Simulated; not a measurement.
# LaB6, a composed functional: a self-consistent calculation at fixed positions

Program: an electronic-structure code (development build), plane waves with its own PAW datasets. The cell is a known structure type with other elements put in, at an estimated volume, with no exact symmetry. It was generated, and needn't be a real material.

## Input

Lengths are in Å, energies in eV and positions fractional. Keys for the starting density, mixing and convergence are left out.

```yaml
crystal:
  lattice:
    - [4.15195108, 0.01614994, -0.02776912]
    - [0.01614994, 4.15198799, -0.02134206]
    - [-0.02776912, -0.02134206, 4.12039735]
  atoms:
    - { symbol: La, position: [0.006675, 0.995887, 0.998735] }
    - { symbol: B, position: [0.202831, 0.502895, 0.496219] }
    - { symbol: B, position: [0.498401, 0.203653, 0.503473] }
    - { symbol: B, position: [0.808206, 0.488407, 0.498438] }
    - { symbol: B, position: [0.504866, 0.810575, 0.495088] }
    - { symbol: B, position: [0.500888, 0.50293, 0.20109] }
    - { symbol: B, position: [0.49463, 0.495973, 0.793957] }
kpoints:
  mp_grid: { grid: [4, 4, 5], shift: [0.5, 0.0, 0.5] }
magnetization:
  spin_polarized: false
scf:
  occupations: { method: fermi_dirac }
  lower_state_search: "off"
hamiltonian:
  pseudopotentials: { kind: paw }
  xc: { exchange: { rpw86: 0.54, b88: 0.46 }, correlation: pbe }
basis:
  ecutwfc: 420
```

## Result

- Free energy: -7241.3174 eV per cell, -1034.4739 eV per atom (its zero depends on the PAW datasets)
- Energy extrapolated to zero smearing: -7241.2969 eV per cell
- Valence electrons: 29
- k-points at the start of the run: 40
- Spin: not polarised

Electrons near each atom are the smooth valence density's integral over a sphere (radii in Å: La 1.40, B 1.15). The spheres may overlap, only waves up to 11 Å⁻¹ are summed, and the values aren't ionic charges.

| Atom | Electrons |
|---|---|
| La 1 | 8.21 |
| B 2 | 3.66 |
| B 3 | 3.70 |
| B 4 | 3.55 |
| B 5 | 3.53 |
| B 6 | 3.60 |
| B 7 | 3.62 |

Long-wave Fourier components of the smooth valence density, as its integral over the cell times exp(-iG·r), in electrons:

| h k l | d, Å | Re | Im |
|---|---|---|---|
| 0 1 0 | 4.152 | -0.67 | -0.03 |
| 1 0 0 | 4.152 | -0.68 | -0.33 |
| 0 0 1 | 4.120 | -0.83 | -0.02 |
| 1 1 0 | 2.947 | 4.88 | 0.07 |
| 1 0 -1 | 2.944 | 4.87 | -0.18 |
| 0 1 -1 | 2.939 | 4.73 | 0.18 |
| 1 -1 0 | 2.925 | 4.66 | -0.20 |
| 0 1 1 | 2.910 | 4.89 | 0.29 |
| 1 0 1 | 2.905 | 4.81 | -0.15 |
| 1 1 -1 | 2.416 | 4.57 | -0.15 |
| 1 -1 -1 | 2.387 | 4.32 | -0.22 |
| 1 -1 1 | 2.382 | 4.44 | -0.13 |
| 1 1 1 | 2.378 | 4.13 | -0.06 |
| 0 2 0 | 2.076 | 3.18 | 0.26 |

This state isn't known to be the ground state.
